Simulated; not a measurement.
# O10Sr2P4, BLYP: a self-consistent calculation at fixed positions

Program: an electronic-structure code (development build), plane waves with its own PAW datasets. The cell is a slab in vacuum. It was generated, and needn't be a real material.

## Input

Lengths are in Å, energies in eV and positions fractional. Keys for the starting density, mixing and convergence are left out.

```yaml
crystal:
  lattice:
    - [7.689405, 0.0, 0.0]
    - [1.84089, -5.466168, 0.0]
    - [0.0, 0.0, 21.28621747]
  atoms:
    - { symbol: O, position: [0.811035, 0.095275, 0.43226757] }
    - { symbol: O, position: [0.437685, 0.624716, 0.51566178] }
    - { symbol: Sr, position: [0.878824, 0.749221, 0.49608368] }
    - { symbol: Sr, position: [0.352999, 0.939362, 0.44304248] }
    - { symbol: P, position: [0.284692, 0.665862, 0.58453098] }
    - { symbol: O, position: [0.568847, 0.067909, 0.51782301] }
    - { symbol: O, position: [0.677159, 0.623085, 0.43588048] }
    - { symbol: P, position: [0.620379, 0.345034, 0.47777922] }
    - { symbol: O, position: [0.814924, 0.378695, 0.54828131] }
    - { symbol: O, position: [0.458375, 0.319802, 0.39931942] }
    - { symbol: O, position: [0.144959, 0.435363, 0.54460077] }
    - { symbol: O, position: [0.089679, 0.267456, 0.40314864] }
    - { symbol: O, position: [0.128721, 0.752111, 0.40638571] }
    - { symbol: O, position: [0.112205, 0.961093, 0.54358555] }
    - { symbol: P, position: [0.041125, 0.219036, 0.56916496] }
    - { symbol: P, position: [0.563192, 0.016792, 0.60068058] }
kpoints:
  mp_grid: { grid: [3, 4, 1], shift: [0.5, 0.0, 0.0] }
magnetization:
  spin_polarized: false
scf:
  occupations: { method: fermi_dirac }
  lower_state_search: "off"
hamiltonian:
  pseudopotentials: { kind: paw }
  xc: blyp
efield:
  axis: 3
  dipole_correction: true
basis:
  ecutwfc: 420
```

## Result

- Free energy: -15831.8704 eV per cell, -989.4919 eV per atom (its zero depends on the PAW datasets)
- Energy extrapolated to zero smearing: -15831.5503 eV per cell
- Valence electrons: 100
- k-points at the start of the run: 7
- Spin: not polarised

Electrons near each atom are the smooth valence density's integral over a sphere (radii in Å: O 0.95, Sr 1.40, P 1.39). The spheres may overlap, only waves up to 11 Å⁻¹ are summed, and the values aren't ionic charges.

| Atom | Electrons |
|---|---|
| O 1 | 5.41 |
| O 2 | 5.65 |
| Sr 3 | 8.19 |
| Sr 4 | 8.12 |
| P 5 | 4.31 |
| O 6 | 5.66 |
| O 7 | 5.50 |
| P 8 | 4.76 |
| O 9 | 5.63 |
| O 10 | 5.27 |
| O 11 | 5.65 |
| O 12 | 5.18 |
| O 13 | 5.24 |
| O 14 | 5.91 |
| P 15 | 6.66 |
| P 16 | 4.35 |

Long-wave Fourier components of the smooth valence density, as its integral over the cell times exp(-iG·r), in electrons:

| h k l | d, Å | Re | Im |
|---|---|---|---|
| 0 0 1 | 21.286 | -90.9 | -5.89 |
| 0 0 2 | 10.643 | 67.0 | 9.39 |
| 1 0 0 | 7.287 | 0.04 | -2.32 |
| 0 0 3 | 7.095 | -36.6 | -8.81 |
| 1 0 1 | 6.894 | -0.45 | 1.92 |
| 1 0 -1 | 6.894 | 0.35 | -0.12 |
| 1 0 2 | 6.013 | -0.26 | 0.02 |
| 1 0 -2 | 6.013 | 0.06 | 5.34 |
| 0 1 0 | 5.466 | 2.32 | -0.69 |
| 0 0 4 | 5.322 | 9.10 | 3.79 |
| 0 1 1 | 5.294 | -2.53 | -0.62 |
| 0 1 -1 | 5.294 | -1.50 | -0.16 |
| 1 1 0 | 5.250 | 3.94 | -2.06 |
| 1 1 1 | 5.098 | -2.51 | 0.91 |

This state isn't known to be the ground state.
